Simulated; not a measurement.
# IrRb2F6, a composed functional: a self-consistent calculation at fixed positions

Program: an electronic-structure code (development build), plane waves with its own PAW datasets. The cell is strained, with displaced atoms. It was generated, and needn't be a real material.

## Input

Lengths are in Å, energies in eV and positions fractional. Keys for the starting density, mixing and convergence are left out.

```yaml
crystal:
  lattice:
    - [3.047124, 5.258524, -0.002031]
    - [-3.065455, 5.269107, 0.020544]
    - [-0.018123, 0.00858, 4.878473]
  atoms:
    - { symbol: Ir, position: [0.035187, 0.002754, 0.467244] }
    - { symbol: Rb, position: [0.6638, 0.685565, 0.211691] }
    - { symbol: Rb, position: [0.320337, 0.311265, 0.764394] }
    - { symbol: F, position: [0.172394, 0.152439, 0.284233] }
    - { symbol: F, position: [0.705954, 0.133322, 0.324284] }
    - { symbol: F, position: [0.130203, 0.686865, 0.277444] }
    - { symbol: F, position: [0.271814, 0.86411, 0.733836] }
    - { symbol: F, position: [0.855805, 0.88349, 0.689578] }
    - { symbol: F, position: [0.866953, 0.303628, 0.725128] }
kpoints:
  mp_grid: { grid: [2, 2, 3], shift: [0, 0, 0] }
magnetization:
  spin_polarized: false
scf:
  occupations: { method: fermi_dirac, width: 0.058 }
hamiltonian:
  pseudopotentials: { kind: paw }
  xc: { preset: r2scan0, exx: 0.173 }
basis:
  ecutwfc: 500
```

## Result

The hybrid ran on the mesh above. Its free energy and density were then corrected to a 4×4×4 mesh, by adding the change that an r2SCAN run showed between the two meshes.

- Free energy: -23360.0922 eV per cell, -2595.5658 eV per atom (its zero depends on the PAW datasets)
- Valence electrons: 77
- k-points at the start of the run: 8
- Spin: not polarised

Electrons near each atom are the smooth valence density's integral over a sphere (radii in Å: Ir 1.40, Rb 1.40, F 0.96). The spheres may overlap, only waves up to 11 Å⁻¹ are summed, and the values aren't ionic charges.

| Atom | Electrons |
|---|---|
| Ir 1 | 17.22 |
| Rb 2 | 7.44 |
| Rb 3 | 7.46 |
| F 4 | 6.90 |
| F 5 | 6.80 |
| F 6 | 6.76 |
| F 7 | 6.84 |
| F 8 | 6.80 |
| F 9 | 6.73 |

Long-wave Fourier components of the smooth valence density, as its integral over the cell times exp(-iG·r), in electrons:

| h k l | d, Å | Re | Im |
|---|---|---|---|
| 0 1 0 | 5.294 | 21.2 | -1.33 |
| 1 0 0 | 5.278 | 20.5 | -3.97 |
| 1 1 0 | 5.264 | 15.2 | -2.08 |
| 0 0 1 | 4.878 | -20.3 | -2.10 |
| 0 1 1 | 3.602 | -12.0 | 1.09 |
| 1 0 -1 | 3.591 | -15.0 | 1.00 |
| 1 1 1 | 3.584 | -13.0 | -0.13 |
| 1 0 1 | 3.574 | -12.9 | -0.06 |
| 0 1 -1 | 3.573 | -18.7 | 2.72 |
| 1 1 -1 | 3.572 | -14.1 | -1.98 |
| 1 -1 0 | 3.056 | 9.09 | -1.79 |
| 1 2 0 | 3.048 | 8.09 | 1.36 |
| 2 1 0 | 3.039 | 7.62 | -1.41 |
| 0 2 0 | 2.647 | -6.44 | -0.59 |

This state isn't known to be the ground state.
